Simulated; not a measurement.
# Pd2Ni6O12, PBE +U: a self-consistent calculation at fixed positions

Program: an electronic-structure code (development build), plane waves with its own PAW datasets. The cell is a known structure type with other elements put in, at an estimated volume. It was generated, and needn't be a real material.

## Input

Lengths are in Å, energies in eV and positions fractional. Keys for the starting density, mixing and convergence are left out.

```yaml
crystal:
  lattice:
    - [2.4163856, 4.1853063, 0.0]
    - [-4.83277322, 5.58040806, 4.34220286]
    - [2.4163856, 1.39510176, 4.34220286]
  atoms:
    - { symbol: Pd, position: [0.278, 0.574, 0.87] }
    - { symbol: Pd, position: [0.778, 0.074, 0.37] }
    - { symbol: Ni, position: [0.028, 0.324, 0.62] }
    - { symbol: Ni, position: [0.528, 0.824, 0.12] }
    - { symbol: Ni, position: [0.472, 0.176, 0.88] }
    - { symbol: Ni, position: [0.972, 0.676, 0.38] }
    - { symbol: O, position: [0.222, 0.028, 0.222] }
    - { symbol: O, position: [0.722, 0.528, 0.722] }
    - { symbol: O, position: [0.222, 0.722, 0.528] }
    - { symbol: O, position: [0.722, 0.222, 0.028] }
    - { symbol: O, position: [0.181, 0.375, 0.875] }
    - { symbol: O, position: [0.681, 0.875, 0.375] }
    - { symbol: Ni, position: [0.222, 0.926, 0.63] }
    - { symbol: Ni, position: [0.722, 0.426, 0.13] }
    - { symbol: O, position: [0.278, 0.472, 0.278] }
    - { symbol: O, position: [0.778, 0.972, 0.778] }
    - { symbol: O, position: [0.278, 0.778, 0.972] }
    - { symbol: O, position: [0.778, 0.278, 0.472] }
    - { symbol: O, position: [0.319, 0.125, 0.625] }
    - { symbol: O, position: [0.819, 0.625, 0.125] }
kpoints:
  mp_grid: { grid: [4, 3, 4], shift: [0.0, 0.0, 0.0] }
magnetization:
  spin_polarized: true
scf:
  occupations: { method: fermi_dirac }
hamiltonian:
  pseudopotentials: { kind: paw }
  xc: pbe
  hubbard:
    projectors: all-electron-ortho-atomic
    sites:
      - { species: Ni, l: d, u_eff: 2.58 }
      - { species: Pd, l: d, u_eff: 2.83 }
basis:
  ecutwfc: 420
```

## Result

- Free energy: -55764.8362 eV per cell, -2788.2418 eV per atom (its zero depends on the PAW datasets)
- Energy extrapolated to zero smearing: -55764.7306 eV per cell
- Valence electrons: 216
- k-points at the start of the run: 26
- Spin: collinear

Electrons near each atom are the smooth valence density's integral over a sphere (radii in Å: Pd 1.40, Ni 1.38, O 0.95). The spheres may overlap, only waves up to 11 Å⁻¹ are summed, and the values aren't ionic charges. The spin moments are the program's own, from other spheres that don't overlap.

| Atom | Electrons | Spin moment, μB |
|---|---|---|
| Pd 1 | 18.59 | 0.06 |
| Pd 2 | 18.59 | 0.06 |
| Ni 3 | 18.63 | 1.25 |
| Ni 4 | 18.63 | 1.25 |
| Ni 5 | 18.62 | 1.11 |
| Ni 6 | 18.62 | 1.11 |
| O 7 | 5.77 | 0.05 |
| O 8 | 5.77 | 0.05 |
| O 9 | 5.77 | 0.05 |
| O 10 | 5.77 | 0.05 |
| O 11 | 5.77 | 0.05 |
| O 12 | 5.77 | 0.05 |
| Ni 13 | 18.68 | 1.09 |
| Ni 14 | 18.68 | 1.09 |
| O 15 | 5.75 | 0.05 |
| O 16 | 5.75 | 0.05 |
| O 17 | 5.75 | 0.05 |
| O 18 | 5.75 | 0.05 |
| O 19 | 5.75 | 0.05 |
| O 20 | 5.75 | 0.05 |

Long-wave Fourier components of the smooth valence density, as its integral over the cell times exp(-iG·r), in electrons:

| h k l | d, Å | Re | Im |
|---|---|---|---|
| 0 1 1 | 4.342 | 2.26 | 0.87 |
| 1 1 0 | 3.985 | -1.66 | -2.20 |
| 0 2 0 | 3.985 | -1.66 | 2.20 |
| 1 0 1 | 3.985 | -1.66 | 2.20 |
| 1 2 1 | 3.521 | -37.7 | 3.12 |
| 0 1 -1 | 3.521 | -37.7 | -3.12 |
| 1 -1 0 | 3.521 | -37.7 | -3.12 |
| 1 0 -1 | 2.570 | -74.1 | 2.63 |
| 0 3 1 | 2.570 | -74.1 | -2.63 |
| 1 1 2 | 2.570 | -74.1 | -2.63 |
| 1 3 0 | 2.416 | 69.0 | -0.05 |
| 2 1 1 | 2.416 | 69.0 | 0.05 |
| 1 -2 1 | 2.416 | 69.0 | -0.05 |
| 1 3 2 | 2.212 | 0.35 | -5.63 |

This state isn't known to be the ground state.
